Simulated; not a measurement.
# H12Cs4Be4Fe2Sn2Ti2, BLYP: a self-consistent calculation at fixed positions

Program: an electronic-structure code (development build), plane waves with its own PAW datasets. The cell is a stack of two films. It was generated, and needn't be a real material.

## Input

Lengths are in Å, energies in eV and positions fractional. Keys for the starting density, mixing and convergence are left out.

```yaml
crystal:
  lattice:
    - [7.024413, -0.009761, -0.125084]
    - [0.00717, -5.36366, 0.058144]
    - [-0.295394, -0.186941, 16.276302]
  atoms:
    - { symbol: H, position: [0.996379, 0.269591, 0.32885] }
    - { symbol: H, position: [0.790557, 0.241946, 0.695072] }
    - { symbol: H, position: [0.872706, 0.750307, 0.031613] }
    - { symbol: H, position: [0.667243, 0.752304, 0.396096] }
    - { symbol: Cs, position: [0.268737, 0.746809, 0.065245] }
    - { symbol: Cs, position: [0.037261, 0.747803, 0.431896] }
    - { symbol: Cs, position: [0.608899, 0.276127, 0.296823] }
    - { symbol: Cs, position: [0.387821, 0.234083, 0.665808] }
    - { symbol: H, position: [0.213271, 0.453572, 0.255936] }
    - { symbol: H, position: [0.024354, 0.455293, 0.621214] }
    - { symbol: H, position: [0.644109, 0.958031, 0.108173] }
    - { symbol: H, position: [0.429588, 0.962254, 0.482192] }
    - { symbol: H, position: [0.644294, 0.545376, 0.104661] }
    - { symbol: H, position: [0.435752, 0.541214, 0.476081] }
    - { symbol: H, position: [0.207202, 0.066305, 0.249822] }
    - { symbol: H, position: [0.000299, 0.053941, 0.618162] }
    - { symbol: Be, position: [0.139692, 0.253791, 0.27586] }
    - { symbol: Be, position: [0.9186, 0.24977, 0.633754] }
    - { symbol: Be, position: [0.715583, 0.761478, 0.087689] }
    - { symbol: Be, position: [0.523623, 0.753302, 0.453371] }
    - { symbol: Fe, position: [0.381193, 0.595909, 0.811788] }
    - { symbol: Fe, position: [0.868997, 0.11534, 0.920588] }
    - { symbol: Sn, position: [0.876612, 0.597281, 0.819716] }
    - { symbol: Sn, position: [0.378234, 0.105361, 0.913428] }
    - { symbol: Ti, position: [0.631913, 0.102322, 0.811016] }
    - { symbol: Ti, position: [0.121658, 0.616807, 0.917322] }
kpoints:
  mp_grid: { grid: [3, 4, 2], shift: [0.5, 0.0, 0.5] }
magnetization:
  spin_polarized: false
scf:
  occupations: { method: fermi_dirac }
  lower_state_search: "off"
hamiltonian:
  pseudopotentials: { kind: paw }
  xc: blyp
basis:
  ecutwfc: 420
```

## Result

- Free energy: -49381.4937 eV per cell, -1899.2882 eV per atom (its zero depends on the PAW datasets)
- Energy extrapolated to zero smearing: -49381.2542 eV per cell
- Valence electrons: 140
- k-points at the start of the run: 12
- Spin: not polarised

Electrons near each atom are the smooth valence density's integral over a sphere (radii in Å: H 0.66, Cs 1.40, Be 1.31, Fe 1.40, Sn 1.40, Ti 1.40). The spheres may overlap, only waves up to 11 Å⁻¹ are summed, and the values aren't ionic charges.

| Atom | Electrons |
|---|---|
| H 1 | 0.74 |
| H 2 | 0.73 |
| H 3 | 0.68 |
| H 4 | 0.73 |
| Cs 5 | 6.75 |
| Cs 6 | 6.68 |
| Cs 7 | 6.68 |
| Cs 8 | 6.71 |
| H 9 | 0.78 |
| H 10 | 0.73 |
| H 11 | 0.78 |
| H 12 | 0.71 |
| H 13 | 0.75 |
| H 14 | 0.73 |
| H 15 | 0.79 |
| H 16 | 0.78 |
| Be 17 | 2.77 |
| Be 18 | 2.54 |
| Be 19 | 2.52 |
| Be 20 | 2.34 |
| Fe 21 | 15.19 |
| Fe 22 | 15.18 |
| Sn 23 | 12.35 |
| Sn 24 | 12.32 |
| Ti 25 | 10.85 |
| Ti 26 | 11.01 |

Long-wave Fourier components of the smooth valence density, as its integral over the cell times exp(-iG·r), in electrons:

| h k l | d, Å | Re | Im |
|---|---|---|---|
| 0 0 1 | 16.265 | 40.9 | 45.7 |
| 0 0 2 | 8.133 | -6.36 | 55.5 |
| 1 0 0 | 7.021 | -3.89 | -5.01 |
| 1 0 -1 | 6.532 | 2.32 | 2.05 |
| 1 0 1 | 6.363 | 1.78 | -6.73 |
| 0 0 3 | 5.422 | -19.6 | 14.4 |
| 1 0 -2 | 5.412 | 22.2 | -13.2 |
| 0 1 0 | 5.363 | -1.47 | -1.31 |
| 1 0 2 | 5.222 | 11.2 | -2.98 |
| 0 1 1 | 5.127 | 8.05 | -2.18 |
| 0 1 -1 | 5.059 | 2.41 | 6.06 |
| 0 1 2 | 4.524 | 13.8 | 9.36 |
| 0 1 -2 | 4.432 | 15.5 | 10.3 |
| 1 0 -3 | 4.368 | 3.57 | -16.4 |

This state isn't known to be the ground state.
